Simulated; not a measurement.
# CoF3, r2SCAN +U: a self-consistent calculation at fixed positions

Program: an electronic-structure code (development build), plane waves with its own PAW datasets. The cell is a known structure type with other elements put in, at an estimated volume. It was generated, and needn't be a real material.

## Input

Lengths are in Å, energies in eV and positions fractional. Keys for the starting density, mixing and convergence are left out.

```yaml
crystal:
  lattice:
    - [3.74340375, 0.0, 0.0]
    - [0.0, 3.74340375, 0.0]
    - [0.0, 0.0, 3.74340375]
  atoms:
    - { symbol: Co, position: [0.0, 0.0, 0.0], spin: 4.0 }
    - { symbol: F, position: [0.5, 0.0, 0.0] }
    - { symbol: F, position: [0.0, 0.5, 0.0] }
    - { symbol: F, position: [0.0, 0.0, 0.5] }
kpoints:
  mp_grid: { grid: [5, 5, 5], shift: [0.5, 0.5, 0.5] }
magnetization:
  spin_polarized: true
scf:
  occupations: { method: fermi_dirac }
hamiltonian:
  pseudopotentials: { kind: paw }
  xc: r2scan
  hubbard:
    projectors: all-electron-ortho-atomic
    sites: [{ species: Co, l: d, u_eff: 3.29 }]
basis:
  ecutwfc: 500
```

## Result

- Free energy: -7559.2927 eV per cell, -1889.8232 eV per atom (its zero depends on the PAW datasets)
- Energy extrapolated to zero smearing: -7559.2925 eV per cell
- Valence electrons: 38
- k-points at the start of the run: 63 (the crystal's symmetry wasn't imposed)
- Spin: collinear
- Total spin moment of the cell: about 4.0 μB

Electrons near each atom are the smooth valence density's integral over a sphere (radii in Å: Co 1.39, F 0.96). The spheres may overlap, only waves up to 11 Å⁻¹ are summed, and the values aren't ionic charges. The spin moments are the program's own, from other spheres that don't overlap.

| Atom | Electrons | Spin moment, μB |
|---|---|---|
| Co 1 | 17.38 | 3.23 |
| F 2 | 6.79 | 0.19 |
| F 3 | 6.79 | 0.19 |
| F 4 | 6.81 | 0.16 |

Eigenvalues of the Hubbard occupation matrices (spin up; spin down):

- Co 1 3d: 0.99 0.99 0.99 0.99 1.00; 0.10 0.12 0.20 0.21 1.00

Long-wave Fourier components of the smooth valence density, as the integral over the cell of the density times exp(-iG·r), in electrons:

| h k l | d, Å | Re | Im |
|---|---|---|---|
| 0 0 1 | 3.743 | 19.2 | 0.00 |
| 0 1 0 | 3.743 | 19.3 | 0.00 |
| 1 0 0 | 3.743 | 19.3 | 0.00 |
| 0 1 1 | 2.647 | 6.25 | 0.00 |
| 0 1 -1 | 2.647 | 6.25 | 0.00 |
| 1 0 1 | 2.647 | 6.25 | 0.00 |
| 1 0 -1 | 2.647 | 6.25 | 0.00 |
| 1 1 0 | 2.647 | 6.20 | 0.00 |
| 1 -1 0 | 2.647 | 6.37 | 0.00 |
| 1 1 1 | 2.161 | -3.02 | 0.00 |
| 1 1 -1 | 2.161 | -3.02 | 0.00 |
| 1 -1 1 | 2.161 | -2.92 | 0.00 |
| 1 -1 -1 | 2.161 | -2.92 | 0.00 |
| 0 0 2 | 1.872 | 20.0 | 0.00 |

This state isn't known to be the ground state.
